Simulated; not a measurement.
# Ir3Ni5, a composed functional: a self-consistent calculation at fixed positions

Program: an electronic-structure code (development build), plane waves with its own PAW datasets. The cell is a known structure type with other elements put in, then strained and with its atoms displaced. It was generated, and needn't be a real material.

## Input

Lengths are in Å, energies in eV and positions fractional. Keys for the starting density, mixing and convergence are left out.

```yaml
crystal:
  lattice:
    - [3.634646, 3.233287, -0.02368]
    - [3.586657, -3.179514, -0.059212]
    - [0.041501, -0.019934, -3.681738]
  atoms:
    - { symbol: Ir, position: [0.275817, 0.260822, 0.474474] }
    - { symbol: Ir, position: [0.715902, 0.747969, 0.510228] }
    - { symbol: Ir, position: [0.009148, 0.990192, 0.985104] }
    - { symbol: Ni, position: [0.248801, 0.769393, 0.483732] }
    - { symbol: Ni, position: [0.7262, 0.225013, 0.525151] }
    - { symbol: Ni, position: [0.493793, 0.508728, 0.993303] }
    - { symbol: Ni, position: [0.495612, 0.972626, 0.017196] }
    - { symbol: Ni, position: [0.032974, 0.497445, 0.036519] }
kpoints:
  mp_grid: { grid: [3, 3, 3], shift: [0, 0, 0] }
magnetization:
  spin_polarized: false
scf:
  occupations: { method: fermi_dirac }
hamiltonian:
  pseudopotentials: { kind: paw }
  xc:
    exchange: pbe
    correlation: pbe
    exx: { coeff: 0.461, omega: 0.332 }
basis:
  ecutwfc: 420
```

## Result

The hybrid ran on the mesh above. Its free energy and density were then corrected to a 4×4×5 mesh, by adding the change that a PBE run showed between the two meshes.

- Free energy: -64991.4793 eV per cell, -8123.9349 eV per atom (its zero depends on the PAW datasets)
- Valence electrons: 141
- k-points at the start of the run: 14
- Spin: not polarised

Electrons near each atom are the smooth valence density's integral over a sphere (radii in Å: Ir 1.40, Ni 1.38). The spheres may overlap, only waves up to 11 Å⁻¹ are summed, and the values aren't ionic charges.

| Atom | Electrons |
|---|---|
| Ir 1 | 16.69 |
| Ir 2 | 16.60 |
| Ir 3 | 16.52 |
| Ni 4 | 18.94 |
| Ni 5 | 18.75 |
| Ni 6 | 18.50 |
| Ni 7 | 18.95 |
| Ni 8 | 18.60 |

Long-wave Fourier components of the smooth valence density, as its integral over the cell times exp(-iG·r), in electrons:

| h k l | d, Å | Re | Im |
|---|---|---|---|
| 1 0 0 | 4.830 | -10.1 | -5.46 |
| 0 1 0 | 4.758 | 0.67 | 4.31 |
| 0 0 1 | 3.681 | 3.03 | -3.58 |
| 1 1 0 | 3.610 | 3.56 | 2.50 |
| 1 -1 0 | 3.206 | -10.4 | 4.65 |
| 0 1 1 | 2.945 | -5.35 | 5.40 |
| 1 0 1 | 2.937 | -5.17 | -5.37 |
| 1 0 -1 | 2.918 | 7.27 | -2.51 |
| 0 1 -1 | 2.879 | -8.20 | 0.86 |
| 1 1 1 | 2.607 | -11.4 | 4.29 |
| 1 1 -1 | 2.548 | -11.6 | -9.50 |
| 1 -1 -1 | 2.431 | 4.59 | 1.43 |
| 2 0 0 | 2.415 | 4.90 | -8.68 |
| 1 -1 1 | 2.404 | 5.49 | 9.00 |

This state isn't known to be the ground state.
